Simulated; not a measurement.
# Zn16La8, a composed functional: a self-consistent calculation at fixed positions

Program: an electronic-structure code (development build), plane waves with its own PAW datasets. The cell is strained, with displaced atoms. It was generated, and needn't be a real material.

## Input

Lengths are in Å, energies in eV and positions fractional. Keys for the starting density, mixing and convergence are left out.

```yaml
crystal:
  lattice:
    - [-4.523848, 7.240692, 7.543518]
    - [6.988054, -3.743629, 4.015001]
    - [2.374867, 3.882365, -3.961079]
  atoms:
    - { symbol: Zn, position: [0.104573, 0.084889, 0.975881] }
    - { symbol: Zn, position: [0.110111, 0.5852, 0.48244] }
    - { symbol: Zn, position: [0.614215, 0.077327, 0.975304] }
    - { symbol: Zn, position: [0.612001, 0.583302, 0.484636] }
    - { symbol: Zn, position: [0.31288, 0.080661, 0.374606] }
    - { symbol: Zn, position: [0.30562, 0.583376, 0.856463] }
    - { symbol: Zn, position: [0.798491, 0.076979, 0.347291] }
    - { symbol: Zn, position: [0.802623, 0.583132, 0.867551] }
    - { symbol: Zn, position: [0.386192, 0.408846, 0.503956] }
    - { symbol: Zn, position: [0.390726, 0.926467, 0.03081] }
    - { symbol: Zn, position: [0.898156, 0.417033, 0.522992] }
    - { symbol: Zn, position: [0.885101, 0.918404, 0.034283] }
    - { symbol: Zn, position: [0.197808, 0.421936, 0.139593] }
    - { symbol: Zn, position: [0.206676, 0.923098, 0.644758] }
    - { symbol: Zn, position: [0.698393, 0.420853, 0.13117] }
    - { symbol: Zn, position: [0.701263, 0.915965, 0.638422] }
    - { symbol: La, position: [0.395364, 0.265808, 0.973422] }
    - { symbol: La, position: [0.405564, 0.776833, 0.484889] }
    - { symbol: La, position: [0.900502, 0.268777, 0.976132] }
    - { symbol: La, position: [0.900038, 0.767339, 0.481511] }
    - { symbol: La, position: [0.104877, 0.22902, 0.513997] }
    - { symbol: La, position: [0.104008, 0.734931, 0.029815] }
    - { symbol: La, position: [0.603618, 0.229832, 0.521965] }
    - { symbol: La, position: [0.605783, 0.734694, 0.027259] }
kpoints:
  mp_grid: { grid: [2, 3, 3], shift: [0.0, 0.5, 0.5] }
magnetization:
  spin_polarized: false
scf:
  occupations: { method: fermi_dirac }
  lower_state_search: "off"
hamiltonian:
  pseudopotentials: { kind: paw }
  xc:
    exchange: { pbe: { weight: 1.0, kappa: 0.501, mu: 0.2526 } }
    correlation: { pbe: { weight: 1.0, beta: 0.0517 } }
basis:
  ecutwfc: 420
```

## Result

- Free energy: -103496.3652 eV per cell, -4312.3485 eV per atom (its zero depends on the PAW datasets)
- Energy extrapolated to zero smearing: -103496.0263 eV per cell
- Valence electrons: 280
- k-points at the start of the run: 10
- Spin: not polarised

Electrons near each atom are the smooth valence density's integral over a sphere (radii in Å: Zn 1.40, La 1.40). The spheres may overlap, only waves up to 11 Å⁻¹ are summed, and the values aren't ionic charges.

| Atom | Electrons |
|---|---|
| Zn 1 | 11.27 |
| Zn 2 | 11.29 |
| Zn 3 | 11.29 |
| Zn 4 | 11.27 |
| Zn 5 | 11.34 |
| Zn 6 | 11.23 |
| Zn 7 | 11.32 |
| Zn 8 | 11.28 |
| Zn 9 | 11.28 |
| Zn 10 | 11.31 |
| Zn 11 | 11.26 |
| Zn 12 | 11.33 |
| Zn 13 | 11.27 |
| Zn 14 | 11.29 |
| Zn 15 | 11.25 |
| Zn 16 | 11.29 |
| La 17 | 8.21 |
| La 18 | 8.22 |
| La 19 | 8.22 |
| La 20 | 8.21 |
| La 21 | 8.21 |
| La 22 | 8.20 |
| La 23 | 8.21 |
| La 24 | 8.23 |

Long-wave Fourier components of the smooth valence density, as its integral over the cell times exp(-iG·r), in electrons:

| h k l | d, Å | Re | Im |
|---|---|---|---|
| 1 0 0 | 10.514 | -0.70 | 0.67 |
| 0 1 0 | 8.058 | 2.26 | -0.01 |
| 1 -1 0 | 7.832 | -0.29 | 0.72 |
| 1 0 -1 | 5.629 | 0.39 | 3.11 |
| 0 0 1 | 5.605 | 0.06 | -1.20 |
| 1 1 0 | 5.539 | -4.35 | 0.52 |
| 0 1 -1 | 5.528 | 35.3 | 0.45 |
| 2 -1 0 | 5.323 | -1.83 | 3.58 |
| 2 0 0 | 5.257 | -34.2 | 1.84 |
| 1 1 -1 | 4.963 | -0.64 | -0.25 |
| 1 -1 1 | 4.826 | 1.83 | 0.60 |
| 2 0 -1 | 4.500 | -3.29 | 0.40 |
| 1 0 1 | 4.463 | 2.17 | 2.69 |
| 1 -1 -1 | 4.330 | -0.79 | 1.92 |

This state isn't known to be the ground state.
